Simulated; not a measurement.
# Ag6Te4Rb, PBE: a self-consistent calculation at fixed positions

Program: an electronic-structure code (development build), plane waves with its own PAW datasets. The cell is a crystal's, with a point defect. It was generated, and needn't be a real material.

## Input

Lengths are in Å, energies in eV and positions fractional. Keys for the starting density, mixing and convergence are left out.

```yaml
crystal:
  lattice:
    - [-0.076829, 4.66664, 0.064103]
    - [8.940868, -2.479306, -0.180667]
    - [3.78274, -0.176785, -8.57119]
  atoms:
    - { symbol: Ag, position: [0.681335, 0.361899, 0.524929] }
    - { symbol: Ag, position: [0.284551, 0.628059, 0.44387] }
    - { symbol: Te, position: [0.499291, 0.045006, 0.782718] }
    - { symbol: Te, position: [0.497997, 0.93696, 0.244719] }
    - { symbol: Te, position: [0.183124, 0.394895, 0.312052] }
    - { symbol: Te, position: [0.839181, 0.607121, 0.69713] }
    - { symbol: Ag, position: [0.094042, 0.111586, 0.578695] }
    - { symbol: Ag, position: [0.92033, 0.88848, 0.401389] }
    - { symbol: Rb, position: [0.893995, 0.739432, 0.038835] }
    - { symbol: Ag, position: [0.574209, 0.166964, 0.397707] }
    - { symbol: Ag, position: [0.404203, 0.814537, 0.622494] }
kpoints:
  mp_grid: { grid: [4, 3, 2], shift: [0.5, 0.0, 0.0] }
magnetization:
  spin_polarized: false
scf:
  occupations: { method: fermi_dirac }
  lower_state_search: "off"
hamiltonian:
  pseudopotentials: { kind: paw }
  xc: pbe
basis:
  ecutwfc: 420
```

## Result

- Free energy: -76731.6338 eV per cell, -6975.6031 eV per atom (its zero depends on the PAW datasets)
- Energy extrapolated to zero smearing: -76731.5546 eV per cell
- Valence electrons: 187
- k-points at the start of the run: 12
- Spin: not polarised

Electrons near each atom are the smooth valence density's integral over a sphere (radii in Å: Ag 1.40, Te 1.40, Rb 1.40). The spheres may overlap, only waves up to 11 Å⁻¹ are summed, and the values aren't ionic charges.

| Atom | Electrons |
|---|---|
| Ag 1 | 18.05 |
| Ag 2 | 18.05 |
| Te 3 | 14.10 |
| Te 4 | 14.22 |
| Te 5 | 14.11 |
| Te 6 | 14.05 |
| Ag 7 | 18.11 |
| Ag 8 | 18.15 |
| Rb 9 | 7.45 |
| Ag 10 | 18.11 |
| Ag 11 | 18.02 |

Long-wave Fourier components of the smooth valence density, as its integral over the cell times exp(-iG·r), in electrons:

| h k l | d, Å | Re | Im |
|---|---|---|---|
| 0 0 1 | 8.505 | -91.4 | -5.41 |
| 0 1 0 | 8.084 | 23.4 | 9.61 |
| 0 1 1 | 7.679 | -8.61 | 10.8 |
| 0 1 -1 | 4.920 | 5.19 | 7.62 |
| 0 1 2 | 4.649 | -0.07 | -3.41 |
| 1 -1 0 | 4.503 | -26.2 | -6.95 |
| 1 0 0 | 4.458 | -18.3 | -1.42 |
| 0 2 1 | 4.441 | 36.8 | 0.21 |
| 0 0 2 | 4.252 | 8.54 | 8.65 |
| 1 -1 -1 | 4.237 | -14.6 | 1.10 |
| 1 0 1 | 4.103 | -2.66 | 5.12 |
| 0 2 0 | 4.042 | 2.04 | -1.00 |
| 0 2 2 | 3.840 | -29.2 | 3.79 |
| 1 0 -1 | 3.810 | 11.9 | 7.83 |

This state isn't known to be the ground state.
